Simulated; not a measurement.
# Mn2Sn4, PBE: a self-consistent calculation at fixed positions

Program: an electronic-structure code (development build), plane waves with its own PAW datasets. The cell matches entry 1524517 of the Crystallography Open Database, at 1.037 times its volume per atom.

## Input

Lengths are in Å, energies in eV and positions fractional. Keys for the starting density, mixing and convergence are left out.

```yaml
crystal:
  lattice:
    - [-3.370306, 3.370306, 2.756879]
    - [3.370306, -3.370306, 2.756879]
    - [3.370306, 3.370306, -2.756879]
  atoms:
    - { symbol: Mn, position: [0.25, 0.25, 0.0] }
    - { symbol: Mn, position: [0.75, 0.75, 0.0] }
    - { symbol: Sn, position: [0.6623, 0.1623, 0.8246] }
    - { symbol: Sn, position: [0.1623, 0.3377, 0.5] }
    - { symbol: Sn, position: [0.3377, 0.8377, 0.1754] }
    - { symbol: Sn, position: [0.8377, 0.6623, 0.5] }
kpoints:
  mp_grid: { grid: [4, 4, 4], shift: [0.0, 0.0, 0.0] }
magnetization:
  spin_polarized: false
scf:
  occupations: { method: fermi_dirac }
  lower_state_search: "off"
hamiltonian:
  pseudopotentials: { kind: paw }
  xc: pbe
basis:
  ecutwfc: 420
```

## Result

- Free energy: -31893.4005 eV per cell, -5315.5668 eV per atom (its zero depends on the PAW datasets)
- Energy extrapolated to zero smearing: -31893.2564 eV per cell
- Valence electrons: 86
- k-points at the start of the run: 13
- Spin: not polarised

Electrons near each atom are the smooth valence density's integral over a sphere (radii in Å: Mn 1.40, Sn 1.40). The spheres may overlap, only waves up to 11 Å⁻¹ are summed, and the values aren't ionic charges.

| Atom | Electrons |
|---|---|
| Mn 1 | 14.38 |
| Mn 2 | 14.38 |
| Sn 3 | 12.21 |
| Sn 4 | 12.21 |
| Sn 5 | 12.21 |
| Sn 6 | 12.21 |

Long-wave Fourier components of the smooth valence density, as its integral over the cell times exp(-iG·r), in electrons:

| h k l | d, Å | Re | Im |
|---|---|---|---|
| 1 -1 0 | 4.766 | 13.6 | 0.00 |
| 0 0 1 | 4.766 | 13.6 | 0.00 |
| 1 -1 -1 | 3.370 | 6.19 | 0.00 |
| 1 -1 1 | 3.370 | 6.19 | 0.00 |
| 1 1 -1 | 2.757 | 10.5 | 0.00 |
| 0 1 1 | 2.645 | 22.0 | 0.00 |
| 0 1 -2 | 2.645 | -22.0 | 0.00 |
| 1 0 1 | 2.645 | -22.0 | 0.00 |
| 1 0 -2 | 2.645 | 22.0 | 0.00 |
| 1 -2 0 | 2.645 | -22.0 | 0.00 |
| 1 -2 1 | 2.645 | 22.0 | 0.00 |
| 2 -1 0 | 2.645 | 22.0 | 0.00 |
| 2 -1 -1 | 2.645 | -22.0 | 0.00 |
| 0 2 -1 | 2.386 | -24.7 | 0.00 |

This state isn't known to be the ground state.
